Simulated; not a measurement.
# Tm2P2, PBE: a self-consistent calculation at fixed positions

Program: an electronic-structure code (development build), plane waves with its own PAW datasets. The cell is a known structure type with other elements put in, at an estimated volume. It was generated, and needn't be a real material.

## Input

Lengths are in Å, energies in eV and positions fractional. Keys for the starting density, mixing and convergence are left out.

```yaml
crystal:
  lattice:
    - [0.0, 3.626738, 0.0]
    - [3.626738, 0.0, 0.0]
    - [1.813369, 1.813369, -6.206359]
  atoms:
    - { symbol: Tm, position: [0.0, 0.0, 0.0], spin: 2, spin_axis: [0.27003, 0.27003, -0.92421] }
    - { symbol: Tm, position: [0.75, 0.25, 0.5], spin: -2, spin_axis: [0.27003, 0.27003, -0.92421] }
    - { symbol: P, position: [0.5, 0.5, 0.0] }
    - { symbol: P, position: [0.25, 0.75, 0.5] }
kpoints:
  mp_grid: { grid: [5, 5, 3], shift: [0.5, 0.5, 0.0] }
magnetization:
  noncollinear: true
  spin_orbit: false
scf:
  occupations: { method: fermi_dirac, width: 0.0428 }
hamiltonian:
  pseudopotentials: { kind: paw }
  xc: pbe
basis:
  ecutwfc: 420
```

## Result

- Free energy: -27337.1386 eV per cell, -6834.2847 eV per atom (its zero depends on the PAW datasets)
- Energy extrapolated to zero smearing: -27337.0769 eV per cell
- Valence electrons: 56
- k-points at the start of the run: 24
- Spin: spinor wavefunctions
- Total spin moment of the cell: about (0.0, 0.0, 0.0) μB

Electrons near each atom are the smooth valence density's integral over a sphere (radii in Å: Tm 1.40, P 1.39). The spheres may overlap, only waves up to 11 Å⁻¹ are summed, and the values aren't ionic charges. The spin moments are the program's own, under a smooth weight round each atom that overlaps its neighbours', so an atom can show some of a neighbour's spin and they needn't add up to the total.

| Atom | Electrons | Spin moment (x, y, z), μB |
|---|---|---|
| Tm 1 | 21.09 | 0.40, 0.40, -1.38 |
| Tm 2 | 21.09 | -0.40, -0.40, 1.38 |
| P 3 | 4.74 | 0.01, 0.01, -0.04 |
| P 4 | 4.74 | -0.01, -0.01, 0.04 |

Long-wave Fourier components of the smooth valence density, as its integral over the cell times exp(-iG·r), in electrons:

| h k l | d, Å | Re | Im |
|---|---|---|---|
| 0 1 0 | 3.481 | 14.5 | -14.5 |
| 0 1 1 | 3.481 | 14.5 | 14.5 |
| 1 0 0 | 3.481 | 14.5 | 14.5 |
| 1 0 1 | 3.481 | 14.5 | -14.5 |
| 0 0 2 | 3.103 | 36.5 | 0.00 |
| 0 1 2 | 2.727 | 13.4 | -13.4 |
| 0 1 -1 | 2.727 | 13.4 | 13.4 |
| 1 0 2 | 2.727 | 13.4 | 13.4 |
| 1 0 -1 | 2.727 | 13.4 | -13.4 |
| 1 1 0 | 2.370 | 28.4 | 0.00 |
| 1 1 2 | 2.370 | 28.4 | 0.00 |
| 1 -1 1 | 2.370 | 28.4 | 0.00 |
| 1 -1 -1 | 2.370 | 28.4 | 0.00 |
| 0 1 3 | 2.049 | 11.5 | 11.5 |

A later search on this cell and these settings reached a state 4.4 meV per atom lower, so the state above isn't the ground state. An open f shell has many self-consistent states, and a run often ends in a higher one.
